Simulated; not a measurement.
# P2Sb2Sr2, a composed functional: a self-consistent calculation at fixed positions

Program: an electronic-structure code (development build), plane waves with its own PAW datasets. The cell is a known structure type with other elements put in, at an estimated volume, with no exact symmetry. It was generated, and needn't be a real material.

## Input

Lengths are in Å, energies in eV and positions fractional. Keys for the starting density, mixing and convergence are left out.

```yaml
crystal:
  lattice:
    - [2.4002042, 4.14086773, 0.07738332]
    - [-2.37388924, 4.12567493, -0.04890884]
    - [0.22627638, 0.02945508, 8.47363172]
  atoms:
    - { symbol: P, position: [0.984493, 0.023621, 0.022132] }
    - { symbol: P, position: [0.010435, 0.988834, 0.499348] }
    - { symbol: Sb, position: [0.330268, 0.340317, 0.755772] }
    - { symbol: Sb, position: [0.677083, 0.69177, 0.252699] }
    - { symbol: Sr, position: [0.316109, 0.332554, 0.239122] }
    - { symbol: Sr, position: [0.664814, 0.680554, 0.752482] }
kpoints:
  mp_grid: { grid: [4, 5, 2], shift: [0.5, 0.5, 0.5] }
magnetization:
  spin_polarized: false
scf:
  occupations: { method: fermi_dirac, width: 0.0546 }
  lower_state_search: "off"
hamiltonian:
  pseudopotentials: { kind: paw }
  xc:
    exchange: { pbe: { weight: 1.0, kappa: 0.665, mu: 0.1372 } }
    correlation: lda
basis:
  ecutwfc: 420
```

## Result

- Free energy: -21514.0690 eV per cell, -3585.6782 eV per atom (its zero depends on the PAW datasets)
- Energy extrapolated to zero smearing: -21514.0538 eV per cell
- Valence electrons: 60
- k-points at the start of the run: 20
- Spin: not polarised

Electrons near each atom are the smooth valence density's integral over a sphere (radii in Å: P 1.39, Sb 1.40, Sr 1.40). The spheres may overlap, only waves up to 11 Å⁻¹ are summed, and the values aren't ionic charges.

| Atom | Electrons |
|---|---|
| P 1 | 4.07 |
| P 2 | 4.03 |
| Sb 3 | 13.25 |
| Sb 4 | 13.24 |
| Sr 5 | 8.31 |
| Sr 6 | 8.27 |

Long-wave Fourier components of the smooth valence density, as its integral over the cell times exp(-iG·r), in electrons:

| h k l | d, Å | Re | Im |
|---|---|---|---|
| 0 0 1 | 8.464 | 0.96 | -0.61 |
| 0 0 2 | 4.232 | -29.4 | -0.29 |
| 1 0 0 | 4.142 | -10.0 | -0.05 |
| 1 1 0 | 4.133 | -14.2 | 1.34 |
| 0 1 0 | 4.120 | -9.74 | 0.96 |
| 1 0 1 | 3.795 | 7.94 | -1.81 |
| 0 1 -1 | 3.768 | -8.65 | 0.52 |
| 1 1 1 | 3.724 | -7.81 | 2.49 |
| 1 1 -1 | 3.704 | 7.07 | -1.35 |
| 1 0 -1 | 3.650 | -8.56 | 1.04 |
| 0 1 1 | 3.644 | 7.81 | -3.09 |
| 1 0 2 | 3.036 | 15.7 | -0.65 |
| 0 1 -2 | 3.017 | 16.2 | -0.47 |
| 1 1 2 | 2.967 | 19.1 | -1.86 |

This state isn't known to be the ground state.
